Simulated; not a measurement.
# O6Sr2GdRe, revPBE: a self-consistent calculation at fixed positions

Program: an electronic-structure code (development build), plane waves with its own PAW datasets. The cell matches entry 1534228 of the Crystallography Open Database, at 0.991 times its volume per atom.

## Input

Lengths are in Å, energies in eV and positions fractional. Keys for the starting density, mixing and convergence are left out.

```yaml
crystal:
  lattice:
    - [0.0, 4.106995, 4.106995]
    - [4.106995, 0.0, 4.106995]
    - [4.106995, 4.106995, 0.0]
  atoms:
    - { symbol: O, position: [0.75, 0.25, 0.25] }
    - { symbol: O, position: [0.25, 0.75, 0.25] }
    - { symbol: O, position: [0.25, 0.75, 0.75] }
    - { symbol: O, position: [0.75, 0.25, 0.75] }
    - { symbol: O, position: [0.25, 0.25, 0.75] }
    - { symbol: O, position: [0.75, 0.75, 0.25] }
    - { symbol: Sr, position: [0.25, 0.25, 0.25] }
    - { symbol: Sr, position: [0.75, 0.75, 0.75] }
    - { symbol: Gd, position: [0.5, 0.5, 0.5] }
    - { symbol: Re, position: [0.0, 0.0, 0.0] }
kpoints:
  mp_grid: { grid: [4, 4, 4], shift: [0.0, 0.0, 0.0] }
magnetization:
  spin_polarized: false
scf:
  occupations: { method: fermi_dirac, width: 0.0712 }
  lower_state_search: "off"
hamiltonian:
  pseudopotentials: { kind: paw }
  xc: revpbe
basis:
  ecutwfc: 420
```

## Result

- Free energy: -30728.8650 eV per cell, -3072.8865 eV per atom (its zero depends on the PAW datasets)
- Energy extrapolated to zero smearing: -30728.6604 eV per cell
- Valence electrons: 89
- k-points at the start of the run: 8
- Spin: not polarised

Electrons near each atom are the smooth valence density's integral over a sphere (radii in Å: O 0.95, Sr 1.40, Gd 1.40, Re 1.40). The spheres may overlap, only waves up to 11 Å⁻¹ are summed, and the values aren't ionic charges.

| Atom | Electrons |
|---|---|
| O 1 | 5.72 |
| O 2 | 5.72 |
| O 3 | 5.72 |
| O 4 | 5.72 |
| O 5 | 5.72 |
| O 6 | 5.72 |
| Sr 7 | 7.97 |
| Sr 8 | 7.97 |
| Gd 9 | 16.88 |
| Re 10 | 13.88 |

Long-wave Fourier components of the smooth valence density, as its integral over the cell times exp(-iG·r), in electrons:

| h k l | d, Å | Re | Im |
|---|---|---|---|
| 0 0 1 | 4.742 | -2.75 | 0.00 |
| 0 1 0 | 4.742 | -2.75 | 0.00 |
| 1 0 0 | 4.742 | -2.75 | 0.00 |
| 1 1 1 | 4.742 | -2.75 | 0.00 |
| 0 1 1 | 4.107 | 21.6 | 0.00 |
| 1 0 1 | 4.107 | 21.6 | 0.00 |
| 1 1 0 | 4.107 | 21.6 | 0.00 |
| 0 1 -1 | 2.904 | 18.1 | 0.00 |
| 1 0 -1 | 2.904 | 18.1 | 0.00 |
| 1 1 2 | 2.904 | 18.1 | 0.00 |
| 1 2 1 | 2.904 | 18.1 | 0.00 |
| 1 -1 0 | 2.904 | 18.1 | 0.00 |
| 2 1 1 | 2.904 | 18.1 | 0.00 |
| 0 1 2 | 2.477 | -2.27 | 0.00 |

This state isn't known to be the ground state.
